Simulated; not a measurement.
# CsCdN3O6, BLYP: a self-consistent calculation at fixed positions

Program: an electronic-structure code (development build), plane waves with its own PAW datasets. The cell is a slab in vacuum. It was generated, and needn't be a real material.

## Input

Lengths are in Å, energies in eV and positions fractional. Keys for the starting density, mixing and convergence are left out.

```yaml
crystal:
  lattice:
    - [5.426039, 0.0, 0.0]
    - [0.033883, 5.392618, 0.0]
    - [0.0, 0.0, 16.779629]
  atoms:
    - { symbol: Cs, position: [0.006319, 0.985749, 0.279695] }
    - { symbol: Cd, position: [0.508624, 0.496188, 0.124193] }
    - { symbol: "N", position: [0.000161, 0.498984, 0.119831] }
    - { symbol: "N", position: [0.506116, 0.001995, 0.122315] }
    - { symbol: "N", position: [0.497542, 0.507697, 0.282301] }
    - { symbol: O, position: [0.003189, 0.236771, 0.120999] }
    - { symbol: O, position: [0.998214, 0.751662, 0.123466] }
    - { symbol: O, position: [0.499495, 0.995803, 0.035487] }
    - { symbol: O, position: [0.499915, 0.000923, 0.202764] }
    - { symbol: O, position: [0.242382, 0.501811, 0.280951] }
    - { symbol: O, position: [0.766834, 0.496255, 0.282049] }
kpoints:
  mp_grid: { grid: [4, 4, 1], shift: [0.5, 0.5, 0.0] }
magnetization:
  spin_polarized: false
scf:
  occupations: { method: fermi_dirac }
  lower_state_search: "off"
hamiltonian:
  pseudopotentials: { kind: paw }
  xc: blyp
basis:
  ecutwfc: 420
```

## Result

- Free energy: -18508.7410 eV per cell, -1682.6128 eV per atom (its zero depends on the PAW datasets)
- Energy extrapolated to zero smearing: -18508.4578 eV per cell
- Valence electrons: 80
- k-points at the start of the run: 8
- Spin: not polarised

Electrons near each atom are the smooth valence density's integral over a sphere (radii in Å: Cs 1.40, Cd 1.40, N 1.02, O 0.95). The spheres may overlap, only waves up to 11 Å⁻¹ are summed, and the values aren't ionic charges.

| Atom | Electrons |
|---|---|
| Cs 1 | 6.71 |
| Cd 2 | 18.53 |
| N 3 | 5.14 |
| N 4 | 5.09 |
| N 5 | 5.01 |
| O 6 | 5.53 |
| O 7 | 5.61 |
| O 8 | 5.43 |
| O 9 | 5.66 |
| O 10 | 5.60 |
| O 11 | 5.50 |

Long-wave Fourier components of the smooth valence density, as its integral over the cell times exp(-iG·r), in electrons:

| h k l | d, Å | Re | Im |
|---|---|---|---|
| 0 0 1 | 16.780 | 32.3 | -60.8 |
| 0 0 2 | 8.390 | -20.6 | -36.2 |
| 0 0 3 | 5.593 | -13.0 | -9.05 |
| 1 0 0 | 5.426 | -14.5 | 0.74 |
| 0 1 0 | 5.393 | -15.0 | 0.32 |
| 1 0 1 | 5.163 | -11.1 | 9.10 |
| 1 0 -1 | 5.163 | -12.0 | -7.62 |
| 0 1 1 | 5.134 | -2.59 | 13.8 |
| 0 1 -1 | 5.134 | -3.37 | -14.6 |
| 1 0 2 | 4.556 | -1.06 | 12.2 |
| 1 0 -2 | 4.556 | -3.13 | -11.6 |
| 0 1 2 | 4.536 | 7.85 | 6.39 |
| 0 1 -2 | 4.536 | 9.18 | -7.60 |
| 0 0 4 | 4.195 | -15.1 | -14.5 |

This state isn't known to be the ground state.
